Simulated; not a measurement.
# Sr2F8Cu2, r2SCAN: a self-consistent calculation at fixed positions

Program: an electronic-structure code (development build), plane waves with its own PAW datasets. The cell matches entry 1534089 of the Crystallography Open Database, at 1.012 times its volume per atom.

## Input

Lengths are in Å, energies in eV and positions fractional. Keys for the starting density, mixing and convergence are left out.

```yaml
crystal:
  lattice:
    - [0.0, 5.666335, 0.0]
    - [5.666335, 0.0, 0.0]
    - [2.833168, 2.833168, -5.358066]
  atoms:
    - { symbol: Sr, position: [0.25, 0.25, 0.5] }
    - { symbol: Sr, position: [0.75, 0.75, 0.5] }
    - { symbol: F, position: [0.7878, 0.2878, 0.754] }
    - { symbol: F, position: [0.2878, 0.4582, 0.754] }
    - { symbol: F, position: [0.4582, 0.9582, 0.754] }
    - { symbol: F, position: [0.9582, 0.7878, 0.754] }
    - { symbol: F, position: [0.7122, 0.5418, 0.246] }
    - { symbol: F, position: [0.2122, 0.7122, 0.246] }
    - { symbol: F, position: [0.0418, 0.2122, 0.246] }
    - { symbol: F, position: [0.5418, 0.0418, 0.246] }
    - { symbol: Cu, position: [0.5, 0.0, 0.0] }
    - { symbol: Cu, position: [0.0, 0.5, 0.0] }
kpoints:
  mp_grid: { grid: [4, 4, 4], shift: [0.0, 0.0, 0.0] }
magnetization:
  spin_polarized: false
scf:
  occupations: { method: fermi_dirac }
  lower_state_search: "off"
hamiltonian:
  pseudopotentials: { kind: paw }
  xc: r2scan
basis:
  ecutwfc: 500
```

## Result

- Free energy: -26863.0560 eV per cell, -2238.5880 eV per atom (its zero depends on the PAW datasets)
- Energy extrapolated to zero smearing: -26862.9262 eV per cell
- Valence electrons: 114
- k-points at the start of the run: 13
- Spin: not polarised

Electrons near each atom are the smooth valence density's integral over a sphere (radii in Å: Sr 1.40, F 0.96, Cu 1.40). The spheres may overlap, only waves up to 11 Å⁻¹ are summed, and the values aren't ionic charges.

| Atom | Electrons |
|---|---|
| Sr 1 | 7.98 |
| Sr 2 | 7.98 |
| F 3 | 6.75 |
| F 4 | 6.75 |
| F 5 | 6.75 |
| F 6 | 6.75 |
| F 7 | 6.75 |
| F 8 | 6.75 |
| F 9 | 6.75 |
| F 10 | 6.75 |
| Cu 11 | 19.22 |
| Cu 12 | 19.22 |

Long-wave Fourier components of the smooth valence density, as its integral over the cell times exp(-iG·r), in electrons:

| h k l | d, Å | Re | Im |
|---|---|---|---|
| 0 0 1 | 5.358 | 20.7 | 0.00 |
| 1 -1 0 | 4.007 | -32.6 | 0.00 |
| 1 1 1 | 4.007 | -32.6 | 0.00 |
| 1 1 0 | 3.209 | -39.9 | 0.00 |
| 1 -1 1 | 3.209 | -39.9 | 0.00 |
| 1 -1 -1 | 3.209 | -39.9 | 0.00 |
| 1 1 2 | 3.209 | -39.9 | 0.00 |
| 0 2 1 | 2.833 | 16.2 | 0.00 |
| 2 0 1 | 2.833 | 16.2 | 0.00 |
| 0 0 2 | 2.679 | -5.83 | 0.00 |
| 0 2 0 | 2.505 | 18.5 | 0.00 |
| 2 0 0 | 2.505 | 18.5 | 0.00 |
| 0 2 2 | 2.505 | 18.5 | 0.00 |
| 2 0 2 | 2.505 | 18.5 | 0.00 |

This state isn't known to be the ground state.
